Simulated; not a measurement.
# AlPtLiSn, a composed functional: a self-consistent calculation at fixed positions

Program: an electronic-structure code (development build), plane waves with its own PAW datasets. The cell is a known structure type with other elements put in, then strained and with its atoms displaced. It was generated, and needn't be a real material.

## Input

Lengths are in Å, energies in eV and positions fractional. Keys for the starting density, mixing and convergence are left out.

```yaml
crystal:
  lattice:
    - [0.00092, 3.163277, 3.174504]
    - [3.169984, 0.001834, 3.17359]
    - [3.181169, 3.173548, -0.009351]
  atoms:
    - { symbol: Al, position: [0.553989, 0.483236, 0.507383] }
    - { symbol: Pt, position: [0.207664, 0.241487, 0.280885] }
    - { symbol: Li, position: [0.761672, 0.778212, 0.726179] }
    - { symbol: Sn, position: [0.031083, 0.991724, 0.029075] }
kpoints:
  mp_grid: { grid: [5, 5, 5], shift: [0.5, 0.5, 0.5] }
magnetization:
  spin_polarized: false
scf:
  occupations: { method: gaussian, width: 0.0312 }
  lower_state_search: "off"
hamiltonian:
  pseudopotentials: { kind: paw }
  xc: { exchange: pbe, correlation: lda }
basis:
  ecutwfc: 420
```

## Result

- Free energy: -19454.2732 eV per cell, -4863.5683 eV per atom (its zero depends on the PAW datasets)
- Energy extrapolated to zero smearing: -19454.2724 eV per cell
- Valence electrons: 38
- k-points at the start of the run: 63
- Spin: not polarised

Electrons near each atom are the smooth valence density's integral over a sphere (radii in Å: Al 1.40, Pt 1.40, Li 1.40, Sn 1.40). The spheres may overlap, only waves up to 11 Å⁻¹ are summed, and the values aren't ionic charges.

| Atom | Electrons |
|---|---|
| Al 1 | 2.20 |
| Pt 2 | 17.25 |
| Li 3 | 2.97 |
| Sn 4 | 12.53 |

Long-wave Fourier components of the smooth valence density, as its integral over the cell times exp(-iG·r), in electrons:

| h k l | d, Å | Re | Im |
|---|---|---|---|
| 0 0 1 | 3.677 | 5.58 | -12.2 |
| 1 1 1 | 3.662 | 6.24 | 7.89 |
| 1 0 0 | 3.661 | 12.0 | -11.8 |
| 0 1 0 | 3.659 | 9.61 | -10.4 |
| 1 1 0 | 3.179 | -3.62 | -4.52 |
| 0 1 1 | 3.175 | -4.13 | 0.59 |
| 1 0 1 | 3.167 | -4.78 | -4.43 |
| 1 0 -1 | 2.250 | 14.4 | 2.98 |
| 1 1 2 | 2.247 | 14.5 | -3.37 |
| 0 1 -1 | 2.247 | 14.7 | 2.76 |
| 1 2 1 | 2.243 | 14.8 | -0.69 |
| 2 1 1 | 2.241 | 13.7 | -0.32 |
| 1 -1 0 | 2.238 | 14.7 | 0.32 |
| 1 1 -1 | 1.920 | 8.54 | -3.52 |

This state isn't known to be the ground state.
